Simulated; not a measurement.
# Ba3Cd2As4, BLYP with spin-orbit coupling: a self-consistent calculation at fixed positions

Program: an electronic-structure code (development build), plane waves with its own PAW datasets. The cell is a known structure type with other elements put in, at an estimated volume. It was generated, and needn't be a real material.

## Input

Lengths are in Å, energies in eV and positions fractional. Keys for the starting density, mixing and convergence are left out.

```yaml
crystal:
  lattice:
    - [0.0, 4.690094, 0.0]
    - [8.82078, -2.345047, 0.0]
    - [2.96198, 0.0, -6.928526]
  atoms:
    - { symbol: Ba, position: [0.1437, 0.2874, 0.41856] }
    - { symbol: Ba, position: [0.8563, 0.7126, 0.58144] }
    - { symbol: Ba, position: [0.0, 0.0, 0.0] }
    - { symbol: Cd, position: [0.32838, 0.65676, 0.96341] }
    - { symbol: Cd, position: [0.67162, 0.34324, 0.03659] }
    - { symbol: As, position: [0.20638, 0.41276, 0.83267] }
    - { symbol: As, position: [0.79362, 0.58724, 0.16733] }
    - { symbol: As, position: [0.48895, 0.9779, 0.67972] }
    - { symbol: As, position: [0.51105, 0.0221, 0.32028] }
kpoints:
  mp_grid: { grid: [4, 3, 3], shift: [0.5, 0.0, 0.5] }
magnetization:
  noncollinear: true
  spin_orbit: true
scf:
  occupations: { method: fermi_dirac, width: 0.0138 }
hamiltonian:
  pseudopotentials: { kind: paw_fr }
  xc: blyp
basis:
  ecutwfc: 420
```

## Result

- Free energy: -53940.4504 eV per cell, -5993.3834 eV per atom (its zero depends on the PAW datasets)
- Energy extrapolated to zero smearing: -53940.4504 eV per cell
- Valence electrons: 130
- k-points at the start of the run: 18
- Spin: spinor wavefunctions, with every site's spin moment under 0.01 μB

Electrons near each atom are the smooth valence density's integral over a sphere (radii in Å: Ba 1.40, Cd 1.40, As 1.40). The spheres may overlap, only waves up to 11 Å⁻¹ are summed, and the values aren't ionic charges.

| Atom | Electrons |
|---|---|
| Ba 1 | 7.34 |
| Ba 2 | 7.34 |
| Ba 3 | 7.35 |
| Cd 4 | 18.81 |
| Cd 5 | 18.81 |
| As 6 | 14.09 |
| As 7 | 14.09 |
| As 8 | 14.03 |
| As 9 | 14.03 |

Long-wave Fourier components of the smooth valence density, as its integral over the cell times exp(-iG·r), in electrons:

| h k l | d, Å | Re | Im |
|---|---|---|---|
| 0 1 0 | 8.111 | -12.4 | 0.00 |
| 0 0 1 | 6.928 | 31.8 | 0.00 |
| 0 1 1 | 6.736 | -37.4 | 0.00 |
| 1 0 0 | 4.506 | -20.4 | 0.00 |
| 1 -1 0 | 4.506 | -20.4 | 0.00 |
| 0 1 -1 | 4.471 | -27.0 | 0.00 |
| 0 2 1 | 4.317 | -18.3 | 0.00 |
| 0 2 0 | 4.055 | 17.4 | 0.00 |
| 1 0 1 | 3.981 | 22.2 | 0.00 |
| 1 -1 -1 | 3.981 | 22.2 | 0.00 |
| 0 1 2 | 3.765 | -6.71 | 0.00 |
| 1 0 -1 | 3.602 | -24.4 | 0.00 |
| 1 -1 1 | 3.602 | -24.4 | 0.00 |
| 1 1 1 | 3.546 | 29.9 | 0.00 |

This state isn't known to be the ground state.
